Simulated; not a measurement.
# Ni2Sb2Dy2, PBE: a self-consistent calculation at fixed positions

Program: an electronic-structure code (development build), plane waves with its own PAW datasets. The cell is disordered. It was generated, and needn't be a real material.

## Input

Lengths are in Å, energies in eV and positions fractional. Keys for the starting density, mixing and convergence are left out.

```yaml
crystal:
  lattice:
    - [5.118654, -0.537473, -0.064146]
    - [0.13493, 5.576863, 0.454453]
    - [-0.032995, -0.489869, 4.7096]
  atoms:
    - { symbol: Ni, position: [0.082908, 0.169857, 0.12935] }
    - { symbol: Ni, position: [0.381745, 0.533307, 0.233781] }
    - { symbol: Sb, position: [0.464119, 0.937657, 0.005391] }
    - { symbol: Sb, position: [0.187594, 0.871904, 0.521946] }
    - { symbol: Dy, position: [0.892249, 0.621686, 0.983807] }
    - { symbol: Dy, position: [0.673811, 0.20339, 0.522743] }
kpoints:
  mp_grid: { grid: [4, 3, 4], shift: [0.0, 0.5, 0.5] }
magnetization:
  spin_polarized: false
scf:
  occupations: { method: fermi_dirac }
  lower_state_search: "off"
hamiltonian:
  pseudopotentials: { kind: paw }
  xc: pbe
basis:
  ecutwfc: 420
```

## Result

- Free energy: -45852.0427 eV per cell, -7642.0071 eV per atom (its zero depends on the PAW datasets)
- Energy extrapolated to zero smearing: -45851.2593 eV per cell
- Valence electrons: 106
- k-points at the start of the run: 24
- Spin: not polarised

Electrons near each atom are the smooth valence density's integral over a sphere (radii in Å: Ni 1.38, Sb 1.40, Dy 1.40). The spheres may overlap, only waves up to 11 Å⁻¹ are summed, and the values aren't ionic charges.

| Atom | Electrons |
|---|---|
| Ni 1 | 17.59 |
| Ni 2 | 17.59 |
| Sb 3 | 13.43 |
| Sb 4 | 13.36 |
| Dy 5 | 18.00 |
| Dy 6 | 18.00 |

Long-wave Fourier components of the smooth valence density, as its integral over the cell times exp(-iG·r), in electrons:

| h k l | d, Å | Re | Im |
|---|---|---|---|
| 0 1 0 | 5.577 | 4.79 | -1.71 |
| 1 0 0 | 5.130 | 0.20 | -7.96 |
| 0 0 1 | 4.734 | 12.8 | -22.4 |
| 1 -1 0 | 3.938 | -9.65 | -5.19 |
| 0 1 -1 | 3.651 | -2.19 | 1.94 |
| 1 1 0 | 3.631 | 9.58 | -5.56 |
| 0 1 1 | 3.568 | -14.7 | 20.7 |
| 1 0 -1 | 3.497 | 27.8 | -5.09 |
| 1 0 1 | 3.461 | -5.10 | -0.07 |
| 1 -1 1 | 3.040 | 33.5 | -13.2 |
| 1 -1 -1 | 3.015 | -4.64 | 23.8 |
| 1 1 -1 | 2.913 | -30.9 | -7.89 |
| 1 1 1 | 2.850 | -38.6 | -27.5 |
| 0 2 0 | 2.788 | 0.94 | -21.0 |

This state isn't known to be the ground state.
